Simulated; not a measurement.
# BeSe, a composed functional: a self-consistent calculation at fixed positions

Program: an electronic-structure code (development build), plane waves with its own PAW datasets. The cell is a known structure type with other elements put in, at an estimated volume. It was generated, and needn't be a real material.

## Input

Lengths are in Å, energies in eV and positions fractional. Keys for the starting density, mixing and convergence are left out.

```yaml
crystal:
  lattice:
    - [0.0, 2.565597, 2.565597]
    - [2.565597, 0.0, 2.565597]
    - [2.565597, 2.565597, 0.0]
  atoms:
    - { symbol: Be, position: [0.0, 0.0, 0.0] }
    - { symbol: Se, position: [0.25, 0.25, 0.25] }
kpoints:
  mp_grid: { grid: [6, 6, 6], shift: [0.0, 0.0, 0.0] }
magnetization:
  spin_polarized: false
scf:
  occupations: { method: gaussian, width: 0.071 }
  lower_state_search: "off"
hamiltonian:
  pseudopotentials: { kind: paw }
  xc: { exchange: r2scan, correlation: pbesol }
basis:
  ecutwfc: 500
```

## Result

- Free energy: -5579.9804 eV per cell, -2789.9902 eV per atom (its zero depends on the PAW datasets)
- Energy extrapolated to zero smearing: -5579.9804 eV per cell
- Valence electrons: 18
- k-points at the start of the run: 16
- Spin: not polarised

Electrons near each atom are the smooth valence density's integral over a sphere (radii in Å: Be 1.31, Se 1.40). The spheres may overlap, only waves up to 11 Å⁻¹ are summed, and the values aren't ionic charges.

| Atom | Electrons |
|---|---|
| Be 1 | 2.15 |
| Se 2 | 15.34 |

Long-wave Fourier components of the smooth valence density, as its integral over the cell times exp(-iG·r), in electrons:

| h k l | d, Å | Re | Im |
|---|---|---|---|
| 0 0 1 | 2.962 | 0.52 | -10.9 |
| 0 1 0 | 2.962 | 0.52 | -10.9 |
| 1 0 0 | 2.962 | 0.52 | -10.9 |
| 1 1 1 | 2.962 | 0.52 | 10.9 |
| 0 1 1 | 2.566 | -9.46 | 0.00 |
| 1 0 1 | 2.566 | -9.46 | 0.00 |
| 1 1 0 | 2.566 | -9.46 | 0.00 |
| 1 2 1 | 1.814 | 6.97 | 0.00 |
| 2 1 1 | 1.814 | 6.97 | 0.00 |
| 0 1 -1 | 1.814 | 6.97 | 0.00 |
| 1 0 -1 | 1.814 | 6.97 | 0.00 |
| 1 1 2 | 1.814 | 6.97 | 0.00 |
| 1 -1 0 | 1.814 | 6.97 | 0.00 |
| 0 1 2 | 1.547 | -0.12 | 5.75 |

This state isn't known to be the ground state.
